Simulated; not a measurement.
# YSi2Pt2, PBE: a self-consistent calculation at fixed positions

Program: an electronic-structure code (development build), plane waves with its own PAW datasets. The cell is strained, with displaced atoms. It was generated, and needn't be a real material.

## Input

Lengths are in Å, energies in eV and positions fractional. Keys for the starting density, mixing and convergence are left out.

```yaml
crystal:
  lattice:
    - [0.051496, 4.068415, -0.108644]
    - [4.109701, 0.051496, 0.058253]
    - [2.011899, 2.188084, -4.931381]
  atoms:
    - { symbol: "Y", position: [0.011119, 0.999757, 0.999151] }
    - { symbol: Si, position: [0.375238, 0.380615, 0.255779] }
    - { symbol: Si, position: [0.629473, 0.624816, 0.743672] }
    - { symbol: Pt, position: [0.736309, 0.246382, 0.506477] }
    - { symbol: Pt, position: [0.250402, 0.761192, 0.503441] }
kpoints:
  mp_grid: { grid: [5, 5, 4], shift: [0.0, 0.5, 0.0] }
magnetization:
  spin_polarized: false
scf:
  occupations: { method: fermi_dirac }
  lower_state_search: "off"
hamiltonian:
  pseudopotentials: { kind: paw }
  xc: pbe
basis:
  ecutwfc: 420
```

## Result

- Free energy: -30170.9568 eV per cell, -6034.1914 eV per atom (its zero depends on the PAW datasets)
- Energy extrapolated to zero smearing: -30170.9142 eV per cell
- Valence electrons: 55
- k-points at the start of the run: 51
- Spin: not polarised

Electrons near each atom are the smooth valence density's integral over a sphere (radii in Å: Y 1.40, Si 1.40, Pt 1.40). The spheres may overlap, only waves up to 11 Å⁻¹ are summed, and the values aren't ionic charges.

| Atom | Electrons |
|---|---|
| Y 1 | 8.90 |
| Si 2 | 4.02 |
| Si 3 | 4.13 |
| Pt 4 | 17.45 |
| Pt 5 | 17.45 |

Long-wave Fourier components of the smooth valence density, as its integral over the cell times exp(-iG·r), in electrons:

| h k l | d, Å | Re | Im |
|---|---|---|---|
| 0 0 1 | 4.899 | -21.6 | 0.97 |
| 0 1 0 | 3.828 | 5.24 | 0.03 |
| 1 0 1 | 3.826 | 5.03 | -0.40 |
| 0 1 1 | 3.749 | 3.23 | 0.14 |
| 1 0 0 | 3.684 | 2.89 | -0.47 |
| 1 1 1 | 2.927 | -14.1 | -0.11 |
| 1 -1 0 | 2.851 | -14.0 | -1.73 |
| 1 0 2 | 2.615 | 4.93 | -0.27 |
| 0 1 -1 | 2.594 | 4.24 | -0.04 |
| 1 1 2 | 2.533 | 22.1 | -1.03 |
| 1 -1 1 | 2.529 | 22.2 | 0.36 |
| 0 1 2 | 2.521 | 5.49 | 0.00 |
| 1 1 0 | 2.494 | 21.7 | 0.04 |
| 1 0 -1 | 2.482 | 5.73 | -0.25 |

This state isn't known to be the ground state.
